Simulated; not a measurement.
# Te4Ag2As2, PBE with spin-orbit coupling: a self-consistent calculation at fixed positions

Program: an electronic-structure code (development build), plane waves with its own PAW datasets. The cell is a known structure type with other elements put in, then strained and with its atoms displaced. It was generated, and needn't be a real material.

## Input

Lengths are in Å, energies in eV and positions fractional. Keys for the starting density, mixing and convergence are left out.

```yaml
crystal:
  lattice:
    - [4.798315, 3.902052, -0.004864]
    - [4.966957, -4.103461, -0.069702]
    - [0.04742, -0.049245, -6.019237]
  atoms:
    - { symbol: Te, position: [0.669709, 0.961103, 0.717619] }
    - { symbol: Te, position: [0.318469, 0.029373, 0.230638] }
    - { symbol: Te, position: [0.971287, 0.685124, 0.280178] }
    - { symbol: Te, position: [0.029547, 0.321904, 0.783914] }
    - { symbol: Ag, position: [0.499073, 0.51302, 0.995256] }
    - { symbol: Ag, position: [0.502367, 0.497244, 0.496423] }
    - { symbol: As, position: [0.221355, 0.803194, 0.748539] }
    - { symbol: As, position: [0.782518, 0.223218, 0.256222] }
kpoints:
  mp_grid: { grid: [3, 3, 3], shift: [0.0, 0.0, 0.5] }
magnetization:
  noncollinear: true
  spin_orbit: true
scf:
  occupations: { method: fermi_dirac }
hamiltonian:
  pseudopotentials: { kind: paw_fr }
  xc: pbe
basis:
  ecutwfc: 420
```

## Result

- Free energy: -52825.3656 eV per cell, -6603.1707 eV per atom (its zero depends on the PAW datasets)
- Energy extrapolated to zero smearing: -52825.2503 eV per cell
- Valence electrons: 132
- k-points at the start of the run: 14
- Spin: spinor wavefunctions, with every site's spin moment under 0.01 μB

Electrons near each atom are the smooth valence density's integral over a sphere (radii in Å: Te 1.40, Ag 1.40, As 1.40). The spheres may overlap, only waves up to 11 Å⁻¹ are summed, and the values aren't ionic charges.

| Atom | Electrons |
|---|---|
| Te 1 | 13.84 |
| Te 2 | 13.84 |
| Te 3 | 13.84 |
| Te 4 | 13.84 |
| Ag 5 | 17.90 |
| Ag 6 | 17.90 |
| As 7 | 13.61 |
| As 8 | 13.62 |

Long-wave Fourier components of the smooth valence density, as the integral over the cell of the density times exp(-iG·r), in electrons:

| h k l | d, Å | Re | Im |
|---|---|---|---|
| 0 1 0 | 6.316 | -12.0 | 1.60 |
| 1 0 0 | 6.064 | -14.3 | -0.43 |
| 0 0 1 | 6.018 | -1.43 | -0.12 |
| 1 1 0 | 4.879 | 26.5 | -4.26 |
| 0 1 1 | 4.406 | -8.13 | -2.28 |
| 0 1 -1 | 4.309 | 5.73 | -4.38 |
| 1 0 -1 | 4.277 | -6.07 | -3.79 |
| 1 0 1 | 4.266 | 7.48 | -6.13 |
| 1 -1 0 | 4.000 | -2.60 | -0.79 |
| 1 1 1 | 3.818 | 2.15 | -8.99 |
| 1 1 -1 | 3.763 | -2.29 | -5.96 |
| 1 -1 -1 | 3.356 | 30.3 | 2.05 |
| 1 -1 1 | 3.307 | -28.9 | 2.54 |
| 0 2 0 | 3.158 | 13.2 | 2.92 |

This state isn't known to be the ground state.
